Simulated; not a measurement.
# Ca4Y4Ag4, a composed functional: a self-consistent calculation at fixed positions

Program: an electronic-structure code (development build), plane waves with its own PAW datasets. The cell is a known structure type with other elements put in, at an estimated volume. It was generated, and needn't be a real material.

## Input

Lengths are in Å, energies in eV and positions fractional. Keys for the starting density, mixing and convergence are left out.

```yaml
crystal:
  lattice:
    - [7.746752, 0.0, 0.0]
    - [0.0, 4.613076, 0.0]
    - [0.0, 0.0, 8.435196]
  atoms:
    - { symbol: Ca, position: [0.0173, 0.25, 0.6967] }
    - { symbol: Ca, position: [0.4827, 0.75, 0.1967] }
    - { symbol: Ca, position: [0.5173, 0.25, 0.8033] }
    - { symbol: Ca, position: [0.9827, 0.75, 0.3033] }
    - { symbol: "Y", position: [0.2592, 0.25, 0.3887] }
    - { symbol: "Y", position: [0.2408, 0.75, 0.8887] }
    - { symbol: "Y", position: [0.7592, 0.25, 0.1113] }
    - { symbol: "Y", position: [0.7408, 0.75, 0.6113] }
    - { symbol: Ag, position: [0.144, 0.25, 0.0661] }
    - { symbol: Ag, position: [0.356, 0.75, 0.5661] }
    - { symbol: Ag, position: [0.644, 0.25, 0.4339] }
    - { symbol: Ag, position: [0.856, 0.75, 0.9339] }
kpoints:
  mp_grid: { grid: [3, 4, 2], shift: [0.5, 0.0, 0.0] }
magnetization:
  spin_polarized: false
scf:
  occupations: { method: fermi_dirac, width: 0.1327 }
  lower_state_search: "off"
hamiltonian:
  pseudopotentials: { kind: paw }
  xc: { exchange: { slater: 0.7, b88: 0.3 }, correlation: pbe }
basis:
  ecutwfc: 420
```

## Result

- Free energy: -51954.2008 eV per cell, -4329.5167 eV per atom (its zero depends on the PAW datasets)
- Energy extrapolated to zero smearing: -51953.9188 eV per cell
- Valence electrons: 160
- k-points at the start of the run: 12
- Spin: not polarised

Electrons near each atom are the smooth valence density's integral over a sphere (radii in Å: Ca 1.40, Y 1.40, Ag 1.40). The spheres may overlap, only waves up to 11 Å⁻¹ are summed, and the values aren't ionic charges.

| Atom | Electrons |
|---|---|
| Ca 1 | 8.51 |
| Ca 2 | 8.51 |
| Ca 3 | 8.51 |
| Ca 4 | 8.51 |
| Y 5 | 8.96 |
| Y 6 | 8.96 |
| Y 7 | 8.96 |
| Y 8 | 8.96 |
| Ag 9 | 18.16 |
| Ag 10 | 18.16 |
| Ag 11 | 18.16 |
| Ag 12 | 18.16 |

Long-wave Fourier components of the smooth valence density, as its integral over the cell times exp(-iG·r), in electrons:

| h k l | d, Å | Re | Im |
|---|---|---|---|
| 1 0 1 | 5.706 | 29.0 | 0.00 |
| 1 0 -1 | 5.706 | 29.0 | 0.00 |
| 0 0 2 | 4.218 | 23.8 | 0.00 |
| 0 1 1 | 4.047 | -16.0 | 0.00 |
| 0 1 -1 | 4.047 | 16.0 | 0.00 |
| 2 0 0 | 3.873 | -14.3 | 0.00 |
| 1 0 2 | 3.704 | -9.84 | 0.00 |
| 1 0 -2 | 3.704 | 9.84 | 0.00 |
| 1 1 1 | 3.587 | -20.8 | 0.00 |
| 1 1 -1 | 3.587 | -20.8 | 0.00 |
| 1 -1 1 | 3.587 | 20.8 | 0.00 |
| 1 -1 -1 | 3.587 | 20.8 | 0.00 |
| 2 0 1 | 3.520 | -15.0 | 0.00 |
| 2 0 -1 | 3.520 | 15.0 | 0.00 |

This state isn't known to be the ground state.
